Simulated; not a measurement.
# Pb3La, a composed functional: a self-consistent calculation at fixed positions

Program: an electronic-structure code (development build), plane waves with its own PAW datasets. The cell is a known structure type with other elements put in, at an estimated volume, with no exact symmetry. It was generated, and needn't be a real material.

## Input

Lengths are in Å, energies in eV and positions fractional. Keys for the starting density, mixing and convergence are left out.

```yaml
crystal:
  lattice:
    - [4.84342246, 0.00073234, -0.00296917]
    - [0.00073234, 4.83849507, 0.00182886]
    - [-0.00296917, 0.00182886, 4.84350504]
  atoms:
    - { symbol: Pb, position: [0.983426, 0.568377, 0.563558] }
    - { symbol: Pb, position: [0.55062, 0.961803, 0.483985] }
    - { symbol: Pb, position: [0.408522, 0.509751, 0.036805] }
    - { symbol: La, position: [0.951774, 0.054465, 0.972415] }
kpoints:
  mp_grid: { grid: [4, 4, 4], shift: [0.0, 0.5, 0.0] }
magnetization:
  spin_polarized: false
scf:
  occupations: { method: methfessel_paxton, width: 0.0728 }
  lower_state_search: "off"
hamiltonian:
  pseudopotentials: { kind: paw }
  xc: { exchange: { pbe: 0.82, rpw86: 0.18 }, correlation: pbe }
basis:
  ecutwfc: 420
```

## Result

- Free energy: -42025.2661 eV per cell, -10506.3165 eV per atom (its zero depends on the PAW datasets)
- Energy extrapolated to zero smearing: -42025.2661 eV per cell
- Valence electrons: 53
- k-points at the start of the run: 32
- Spin: not polarised

Electrons near each atom are the smooth valence density's integral over a sphere (radii in Å: Pb 1.40, La 1.40). The spheres may overlap, only waves up to 11 Å⁻¹ are summed, and the values aren't ionic charges.

| Atom | Electrons |
|---|---|
| Pb 1 | 12.19 |
| Pb 2 | 12.16 |
| Pb 3 | 12.12 |
| La 4 | 8.33 |

Long-wave Fourier components of the smooth valence density, as its integral over the cell times exp(-iG·r), in electrons:

| h k l | d, Å | Re | Im |
|---|---|---|---|
| 0 0 1 | 4.843 | -3.05 | 1.88 |
| 1 0 0 | 4.843 | -1.68 | 0.79 |
| 0 1 0 | 4.838 | -3.32 | 5.24 |
| 1 0 -1 | 3.427 | -0.77 | -13.1 |
| 0 1 1 | 3.424 | -5.63 | -7.41 |
| 1 1 0 | 3.424 | -4.31 | 7.39 |
| 1 0 1 | 3.423 | -3.53 | 0.05 |
| 1 -1 0 | 3.423 | -3.86 | 8.14 |
| 0 1 -1 | 3.422 | -4.07 | -5.29 |
| 1 -1 -1 | 2.797 | 17.2 | 8.17 |
| 1 1 -1 | 2.796 | 22.2 | 3.22 |
| 1 1 1 | 2.795 | 22.1 | -2.02 |
| 1 -1 1 | 2.793 | 21.8 | 3.15 |
| 0 0 2 | 2.422 | 17.1 | -4.70 |

This state isn't known to be the ground state.
